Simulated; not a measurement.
# PdMn3NSi, B3LYP: a self-consistent calculation at fixed positions

Program: an electronic-structure code (development build), plane waves with its own PAW datasets. The cell is a crystal's, with a point defect. It was generated, and needn't be a real material.

## Input

Lengths are in Å, energies in eV and positions fractional. Keys for the starting density, mixing and convergence are left out.

```yaml
crystal:
  lattice:
    - [4.253804, -0.006702, -0.062426]
    - [-0.006702, 4.291883, -0.030966]
    - [-0.062426, -0.030966, 4.24646]
  atoms:
    - { symbol: Pd, position: [0.99051, 0.97184, 0.004136], spin: 1.0 }
    - { symbol: Mn, position: [0.062557, 0.510919, 0.446058], spin: 4.5 }
    - { symbol: Mn, position: [0.499025, 0.998438, 0.525284], spin: 4.5 }
    - { symbol: Mn, position: [0.479328, 0.508078, 0.007526], spin: 4.5 }
    - { symbol: "N", position: [0.508064, 0.54827, 0.476611], spin: 0.0 }
    - { symbol: Si, position: [0.034817, 0.071953, 0.46773], spin: 0.0 }
kpoints:
  mp_grid: { grid: [3, 3, 3], shift: [0, 0, 0] }
magnetization:
  spin_polarized: true
scf:
  occupations: { method: fermi_dirac }
hamiltonian:
  pseudopotentials: { kind: paw }
  xc: b3lyp
basis:
  ecutwfc: 420
```

## Result

The hybrid ran on the mesh above. Its free energy and density were then corrected to a 4×4×4 mesh, by adding the change that a BLYP run showed between the two meshes.

- Free energy: -19721.0358 eV per cell, -3286.8393 eV per atom (its zero depends on the PAW datasets)
- Valence electrons: 72
- k-points at the start of the run: 14
- Spin: collinear
- Total spin moment of the cell: about 1.4 μB

Electrons near each atom are the smooth valence density's integral over a sphere (radii in Å: Pd 1.40, Mn 1.40, N 1.02, Si 1.40). The spheres may overlap, only waves up to 11 Å⁻¹ are summed, and the values aren't ionic charges. The spin moments are the program's own, from other spheres that don't overlap.

| Atom | Electrons | Spin moment, μB |
|---|---|---|
| Pd 1 | 17.77 | 0.01 |
| Mn 2 | 15.22 | 2.52 |
| Mn 3 | 15.00 | 2.77 |
| Mn 4 | 14.20 | -3.71 |
| N 5 | 4.98 | -0.01 |
| Si 6 | 5.70 | -0.09 |

Long-wave Fourier components of the smooth valence density, as its integral over the cell times exp(-iG·r), in electrons:

| h k l | d, Å | Re | Im |
|---|---|---|---|
| 0 1 0 | 4.292 | 0.06 | 4.37 |
| 1 0 0 | 4.252 | -0.59 | -5.83 |
| 0 0 1 | 4.245 | -3.42 | -4.19 |
| 1 0 -1 | 3.049 | 6.38 | 7.85 |
| 0 1 -1 | 3.040 | 2.60 | -4.21 |
| 1 -1 0 | 3.026 | 5.97 | 5.10 |
| 1 1 0 | 3.015 | 6.01 | 6.04 |
| 0 1 1 | 2.996 | 3.24 | 6.89 |
| 1 0 1 | 2.961 | 3.43 | -1.09 |
| 1 1 -1 | 2.495 | 31.1 | 0.67 |
| 1 -1 -1 | 2.476 | 31.3 | -3.35 |
| 1 -1 1 | 2.452 | 33.4 | -2.92 |
| 1 1 1 | 2.423 | 32.9 | 0.75 |
| 0 2 0 | 2.146 | 33.8 | -0.43 |

This state isn't known to be the ground state.
